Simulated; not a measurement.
# Sb4Fe2, PBE: a self-consistent calculation at fixed positions

Program: an electronic-structure code (development build), plane waves with its own PAW datasets. The cell matches entry 1520983 of the Crystallography Open Database, at 1.006 times its volume per atom.

## Input

Lengths are in Å, energies in eV and positions fractional. Keys for the starting density, mixing and convergence are left out.

```yaml
crystal:
  lattice:
    - [5.834841, 0.0, 0.0]
    - [0.0, 6.536264, 0.0]
    - [0.0, 0.0, 3.200495]
  atoms:
    - { symbol: Sb, position: [0.1882, 0.6437, 0.0] }
    - { symbol: Sb, position: [0.8118, 0.3563, 0.0] }
    - { symbol: Sb, position: [0.6882, 0.8563, 0.5] }
    - { symbol: Sb, position: [0.3118, 0.1437, 0.5] }
    - { symbol: Fe, position: [0.0, 0.0, 0.0] }
    - { symbol: Fe, position: [0.5, 0.5, 0.5] }
kpoints:
  mp_grid: { grid: [3, 3, 6], shift: [0.5, 0.0, 0.5] }
magnetization:
  spin_polarized: false
scf:
  occupations: { method: cold, width: 0.1221 }
  lower_state_search: "off"
hamiltonian:
  pseudopotentials: { kind: paw }
  xc: pbe
basis:
  ecutwfc: 420
```

## Result

- Free energy: -34899.0311 eV per cell, -5816.5052 eV per atom (its zero depends on the PAW datasets)
- Energy extrapolated to zero smearing: -34899.0311 eV per cell
- Valence electrons: 92
- k-points at the start of the run: 12
- Spin: not polarised

Electrons near each atom are the smooth valence density's integral over a sphere (radii in Å: Sb 1.40, Fe 1.40). The spheres may overlap, only waves up to 11 Å⁻¹ are summed, and the values aren't ionic charges.

| Atom | Electrons |
|---|---|
| Sb 1 | 13.19 |
| Sb 2 | 13.19 |
| Sb 3 | 13.19 |
| Sb 4 | 13.19 |
| Fe 5 | 15.91 |
| Fe 6 | 15.91 |

Long-wave Fourier components of the smooth valence density, as its integral over the cell times exp(-iG·r), in electrons:

| h k l | d, Å | Re | Im |
|---|---|---|---|
| 1 1 0 | 4.353 | 16.5 | 0.00 |
| 1 -1 0 | 4.353 | 16.5 | 0.00 |
| 0 2 0 | 3.268 | 15.2 | 0.00 |
| 2 0 0 | 2.917 | -2.12 | 0.00 |
| 0 1 1 | 2.874 | 1.23 | 0.00 |
| 0 1 -1 | 2.874 | 1.23 | 0.00 |
| 1 2 0 | 2.851 | -30.4 | 0.00 |
| 1 -2 0 | 2.851 | 30.4 | 0.00 |
| 1 0 1 | 2.806 | 34.9 | 0.00 |
| 1 0 -1 | 2.806 | 34.9 | 0.00 |
| 2 1 0 | 2.664 | 17.6 | 0.00 |
| 2 -1 0 | 2.664 | -17.6 | 0.00 |
| 1 1 1 | 2.579 | 22.5 | 0.00 |
| 1 1 -1 | 2.579 | 22.5 | 0.00 |

This state isn't known to be the ground state.
